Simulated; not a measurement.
# Ho3SnS, PBE: a self-consistent calculation at fixed positions

Program: an electronic-structure code (development build), plane waves with its own PAW datasets. The cell is a known structure type with other elements put in, then strained and with its atoms displaced. It was generated, and needn't be a real material.

## Input

Lengths are in Å, energies in eV and positions fractional. Keys for the starting density, mixing and convergence are left out.

```yaml
crystal:
  lattice:
    - [5.129524, 0.024557, 0.01164]
    - [0.024557, 5.018602, 0.139303]
    - [0.01164, 0.139303, 4.971733]
  atoms:
    - { symbol: Ho, position: [0.504754, 0.015552, 0.985354] }
    - { symbol: Ho, position: [0.993047, 0.496247, 0.998816] }
    - { symbol: Ho, position: [0.999029, 0.008316, 0.494998] }
    - { symbol: Sn, position: [0.488229, 0.498699, 0.507307] }
    - { symbol: S, position: [0.002946, 0.00316, 0.010125] }
kpoints:
  mp_grid: { grid: [4, 4, 4], shift: [0.0, 0.0, 0.0] }
magnetization:
  spin_polarized: false
scf:
  occupations: { method: fermi_dirac }
  lower_state_search: "off"
hamiltonian:
  pseudopotentials: { kind: paw }
  xc: pbe
basis:
  ecutwfc: 420
```

## Result

- Free energy: -40882.3742 eV per cell, -8176.4748 eV per atom (its zero depends on the PAW datasets)
- Energy extrapolated to zero smearing: -40881.3893 eV per cell
- Valence electrons: 83
- k-points at the start of the run: 36
- Spin: not polarised

Electrons near each atom are the smooth valence density's integral over a sphere (radii in Å: Ho 1.40, Sn 1.40, S 1.32). The spheres may overlap, only waves up to 11 Å⁻¹ are summed, and the values aren't ionic charges.

| Atom | Electrons |
|---|---|
| Ho 1 | 19.05 |
| Ho 2 | 19.10 |
| Ho 3 | 19.13 |
| Sn 4 | 12.21 |
| S 5 | 5.90 |

Long-wave Fourier components of the smooth valence density, as its integral over the cell times exp(-iG·r), in electrons:

| h k l | d, Å | Re | Im |
|---|---|---|---|
| 1 0 0 | 5.129 | 10.8 | 0.47 |
| 0 1 0 | 5.013 | 10.6 | -3.23 |
| 0 0 1 | 4.966 | 10.6 | 1.41 |
| 0 1 1 | 3.630 | -2.21 | -0.92 |
| 1 1 0 | 3.602 | -2.09 | 0.85 |
| 1 0 1 | 3.575 | -2.23 | -0.76 |
| 1 -1 0 | 3.568 | -2.24 | 0.19 |
| 1 0 -1 | 3.560 | -2.21 | 4.05 |
| 0 1 -1 | 3.433 | -2.61 | -1.15 |
| 1 1 1 | 2.977 | -46.0 | -0.90 |
| 1 -1 -1 | 2.949 | -45.7 | -0.91 |
| 1 1 -1 | 2.858 | -44.3 | 2.17 |
| 1 -1 1 | 2.849 | -44.4 | -3.92 |
| 2 0 0 | 2.565 | 45.1 | 1.45 |

This state isn't known to be the ground state.
